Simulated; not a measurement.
# NNd, r2SCAN: a self-consistent calculation at fixed positions

Program: an electronic-structure code (development build), plane waves with its own PAW datasets. The cell matches entry 1538268 of the Crystallography Open Database, at 1.048 times its volume per atom.

## Input

Lengths are in Å, energies in eV and positions fractional. Keys for the starting density, mixing and convergence are left out.

```yaml
crystal:
  lattice:
    - [0.0, 2.589944, 2.589944]
    - [2.589944, 0.0, 2.589944]
    - [2.589944, 2.589944, 0.0]
  atoms:
    - { symbol: "N", position: [0.0, 0.0, 0.0] }
    - { symbol: Nd, position: [0.5, 0.5, 0.5] }
kpoints:
  mp_grid: { grid: [6, 6, 6], shift: [0.0, 0.0, 0.0] }
magnetization:
  spin_polarized: false
scf:
  occupations: { method: fermi_dirac, width: 0.0394 }
hamiltonian:
  pseudopotentials: { kind: paw }
  xc: r2scan
basis:
  ecutwfc: 500
```

## Result

- Free energy: -7730.3634 eV per cell, -3865.1817 eV per atom (its zero depends on the PAW datasets)
- Energy extrapolated to zero smearing: -7730.3324 eV per cell
- Valence electrons: 19
- k-points at the start of the run: 112 (the crystal's symmetry wasn't imposed)
- Spin: not polarised

Electrons near each atom are the smooth valence density's integral over a sphere (radii in Å: N 1.02, Nd 1.40). The spheres may overlap, only waves up to 11 Å⁻¹ are summed, and the values aren't ionic charges.

| Atom | Electrons |
|---|---|
| N 1 | 4.74 |
| Nd 2 | 11.51 |

Long-wave Fourier components of the smooth valence density, as its integral over the cell times exp(-iG·r), in electrons:

| h k l | d, Å | Re | Im |
|---|---|---|---|
| 0 0 1 | 2.991 | -3.00 | 0.00 |
| 0 1 0 | 2.991 | -3.00 | 0.00 |
| 1 0 0 | 2.991 | -3.00 | 0.00 |
| 1 1 1 | 2.991 | -3.00 | 0.00 |
| 0 1 1 | 2.590 | 8.33 | 0.00 |
| 1 0 1 | 2.590 | 8.33 | 0.00 |
| 1 1 0 | 2.590 | 8.33 | 0.00 |
| 0 1 -1 | 1.831 | 4.06 | 0.00 |
| 1 0 -1 | 1.831 | 4.09 | 0.00 |
| 1 1 2 | 1.831 | 4.09 | 0.00 |
| 1 2 1 | 1.831 | 4.09 | 0.00 |
| 1 -1 0 | 1.831 | 4.09 | 0.00 |
| 2 1 1 | 1.831 | 4.06 | 0.00 |
| 0 1 2 | 1.562 | -0.20 | 0.00 |

This state isn't known to be the ground state.
